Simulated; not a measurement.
# C2Rb2Pd, PBE: a self-consistent calculation at fixed positions

Program: an electronic-structure code (development build), plane waves with its own PAW datasets. The cell matches entry 1526412 of the Crystallography Open Database, at 1.041 times its volume per atom.

## Input

Lengths are in Å, energies in eV and positions fractional. Keys for the starting density, mixing and convergence are left out.

```yaml
crystal:
  lattice:
    - [2.714791, 4.702156, 0.0]
    - [-2.714791, 4.702156, 0.0]
    - [0.0, 0.0, 5.359358]
  atoms:
    - { symbol: C, position: [0.0, 0.0, 0.3809] }
    - { symbol: C, position: [0.0, 0.0, 0.6191] }
    - { symbol: Rb, position: [0.3333, 0.3334, 0.2775] }
    - { symbol: Rb, position: [0.6667, 0.6666, 0.7225] }
    - { symbol: Pd, position: [0.0, 0.0, 0.0] }
kpoints:
  mp_grid: { grid: [4, 4, 4], shift: [0.0, 0.0, 0.0] }
magnetization:
  spin_polarized: false
scf:
  occupations: { method: fermi_dirac }
  lower_state_search: "off"
hamiltonian:
  pseudopotentials: { kind: paw }
  xc: pbe
basis:
  ecutwfc: 420
```

## Result

- Free energy: -14009.2814 eV per cell, -2801.8563 eV per atom (its zero depends on the PAW datasets)
- Energy extrapolated to zero smearing: -14009.2813 eV per cell
- Valence electrons: 44
- k-points at the start of the run: 24
- Spin: not polarised

Electrons near each atom are the smooth valence density's integral over a sphere (radii in Å: C 1.06, Rb 1.40, Pd 1.40). The spheres may overlap, only waves up to 11 Å⁻¹ are summed, and the values aren't ionic charges.

| Atom | Electrons |
|---|---|
| C 1 | 4.21 |
| C 2 | 4.21 |
| Rb 3 | 7.47 |
| Rb 4 | 7.47 |
| Pd 5 | 17.48 |

Long-wave Fourier components of the smooth valence density, as its integral over the cell times exp(-iG·r), in electrons:

| h k l | d, Å | Re | Im |
|---|---|---|---|
| 0 0 1 | 5.359 | 8.30 | 0.00 |
| 1 0 0 | 4.702 | 15.4 | 0.00 |
| 1 1 0 | 4.702 | 15.4 | 0.00 |
| 0 1 0 | 4.702 | 15.4 | 0.00 |
| 1 0 1 | 3.535 | 1.32 | 0.00 |
| 1 0 -1 | 3.535 | 18.5 | 0.00 |
| 1 1 1 | 3.535 | 18.5 | 0.00 |
| 1 1 -1 | 3.535 | 1.32 | 0.00 |
| 0 1 1 | 3.535 | 1.32 | 0.00 |
| 0 1 -1 | 3.535 | 18.5 | 0.00 |
| 2 1 0 | 2.715 | 21.9 | 0.00 |
| 1 2 0 | 2.715 | 21.9 | 0.00 |
| 1 -1 0 | 2.715 | 21.9 | 0.00 |
| 0 0 2 | 2.680 | 4.25 | 0.00 |

This state isn't known to be the ground state.
